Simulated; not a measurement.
# Ru4Lu4, r2SCAN: a self-consistent calculation at fixed positions

Program: an electronic-structure code (development build), plane waves with its own PAW datasets. The cell is strained, with displaced atoms. It was generated, and needn't be a real material.

## Input

Lengths are in Å, energies in eV and positions fractional. Keys for the starting density, mixing and convergence are left out.

```yaml
crystal:
  lattice:
    - [3.36373, 0.010725, -3.38068]
    - [0.009322, 6.69281, -0.012127]
    - [3.318722, -0.001402, 3.335672]
  atoms:
    - { symbol: Ru, position: [0.976752, 0.249689, 0.522804] }
    - { symbol: Ru, position: [0.005259, 0.744209, 0.487238] }
    - { symbol: Ru, position: [0.5331, 0.23767, 0.005834] }
    - { symbol: Ru, position: [0.466807, 0.765068, 0.995958] }
    - { symbol: Lu, position: [0.000866, 0.998145, 0.997956] }
    - { symbol: Lu, position: [0.981113, 0.498296, 0.00389] }
    - { symbol: Lu, position: [0.493147, 0.008951, 0.511339] }
    - { symbol: Lu, position: [0.506601, 0.486743, 0.492717] }
kpoints:
  mp_grid: { grid: [4, 3, 4], shift: [0.0, 0.5, 0.0] }
magnetization:
  spin_polarized: false
scf:
  occupations: { method: fermi_dirac }
  lower_state_search: "off"
hamiltonian:
  pseudopotentials: { kind: paw }
  xc: r2scan
basis:
  ecutwfc: 500
```

## Result

- Free energy: -82540.8293 eV per cell, -10317.6037 eV per atom (its zero depends on the PAW datasets)
- Energy extrapolated to zero smearing: -82540.7185 eV per cell
- Valence electrons: 164
- k-points at the start of the run: 26
- Spin: not polarised

Electrons near each atom are the smooth valence density's integral over a sphere (radii in Å: Ru 1.40, Lu 1.40). The spheres may overlap, only waves up to 11 Å⁻¹ are summed, and the values aren't ionic charges.

| Atom | Electrons |
|---|---|
| Ru 1 | 15.21 |
| Ru 2 | 15.13 |
| Ru 3 | 15.22 |
| Ru 4 | 15.14 |
| Lu 5 | 23.15 |
| Lu 6 | 23.09 |
| Lu 7 | 23.13 |
| Lu 8 | 23.08 |

Long-wave Fourier components of the smooth valence density, as the integral over the cell of the density times exp(-iG·r), in electrons:

| h k l | d, Å | Re | Im |
|---|---|---|---|
| 0 1 0 | 6.693 | 2.04 | -3.19 |
| 1 0 0 | 4.769 | 0.32 | 3.83 |
| 0 0 1 | 4.705 | 0.23 | 0.96 |
| 1 1 0 | 3.892 | 4.74 | -1.22 |
| 1 -1 0 | 3.876 | -9.32 | -6.97 |
| 0 1 -1 | 3.850 | 0.54 | -0.39 |
| 0 1 1 | 3.848 | 4.31 | 5.68 |
| 1 0 -1 | 3.358 | 31.0 | 0.80 |
| 0 2 0 | 3.346 | 30.5 | 1.35 |
| 1 0 1 | 3.341 | 31.0 | 0.99 |
| 1 1 -1 | 3.006 | -1.58 | -2.06 |
| 1 -1 -1 | 2.997 | -0.69 | 3.26 |
| 1 1 1 | 2.993 | 3.86 | -4.42 |
| 1 -1 1 | 2.986 | -6.18 | 0.30 |

This state isn't known to be the ground state.
